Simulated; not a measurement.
# Fe2N4C2, r2SCAN: a self-consistent calculation at fixed positions

Program: an electronic-structure code (development build), plane waves with its own PAW datasets. The cell is disordered. It was generated, and needn't be a real material.

## Input

Lengths are in Å, energies in eV and positions fractional. Keys for the starting density, mixing and convergence are left out.

```yaml
crystal:
  lattice:
    - [4.987769, 0.316691, 0.550985]
    - [-0.732912, 4.271771, 0.741867]
    - [0.038679, 0.136299, 4.466352]
  atoms:
    - { symbol: Fe, position: [0.530731, 0.272221, 0.062198] }
    - { symbol: Fe, position: [0.351513, 0.827509, 0.731196] }
    - { symbol: "N", position: [0.935685, 0.621087, 0.057264] }
    - { symbol: "N", position: [0.803828, 0.423731, 0.538693] }
    - { symbol: "N", position: [0.188836, 0.330488, 0.478497] }
    - { symbol: "N", position: [0.021031, 0.873051, 0.370252] }
    - { symbol: C, position: [0.599063, 0.734398, 0.271492] }
    - { symbol: C, position: [0.979218, 0.117191, 0.898953] }
kpoints:
  mp_grid: { grid: [4, 4, 4], shift: [0.5, 0.0, 0.5] }
magnetization:
  spin_polarized: false
scf:
  occupations: { method: gaussian, width: 0.0812 }
  lower_state_search: "off"
hamiltonian:
  pseudopotentials: { kind: paw }
  xc: r2scan
basis:
  ecutwfc: 500
```

## Result

- Free energy: -10985.0633 eV per cell, -1373.1329 eV per atom (its zero depends on the PAW datasets)
- Energy extrapolated to zero smearing: -10985.0423 eV per cell
- Valence electrons: 60
- k-points at the start of the run: 32
- Spin: not polarised

Electrons near each atom are the smooth valence density's integral over a sphere (radii in Å: Fe 1.40, N 1.02, C 1.06). The spheres may overlap, only waves up to 11 Å⁻¹ are summed, and the values aren't ionic charges.

| Atom | Electrons |
|---|---|
| Fe 1 | 15.04 |
| Fe 2 | 14.98 |
| N 3 | 4.34 |
| N 4 | 4.27 |
| N 5 | 4.29 |
| N 6 | 4.25 |
| C 7 | 3.16 |
| C 8 | 3.05 |

Long-wave Fourier components of the smooth valence density, as the integral over the cell of the density times exp(-iG·r), in electrons:

| h k l | d, Å | Re | Im |
|---|---|---|---|
| 1 0 0 | 4.960 | -10.2 | -5.05 |
| 0 0 1 | 4.338 | 5.79 | 3.01 |
| 0 1 0 | 4.284 | 0.61 | -0.19 |
| 1 0 1 | 3.519 | 0.96 | 2.30 |
| 1 -1 0 | 3.439 | -9.13 | -12.3 |
| 0 1 1 | 3.428 | -9.28 | -2.68 |
| 1 1 0 | 3.076 | 6.20 | -2.29 |
| 1 0 -1 | 3.060 | -19.3 | 7.47 |
| 1 1 1 | 2.848 | 17.6 | 17.3 |
| 1 -1 -1 | 2.793 | 6.28 | 2.06 |
| 0 1 -1 | 2.772 | 8.41 | -13.4 |
| 1 -1 1 | 2.606 | -7.11 | -22.0 |
| 2 0 0 | 2.480 | 8.81 | 5.69 |
| 2 0 1 | 2.296 | 0.64 | -10.0 |

This state isn't known to be the ground state. Spin polarisation was switched off, and a magnetic state may lie much lower.
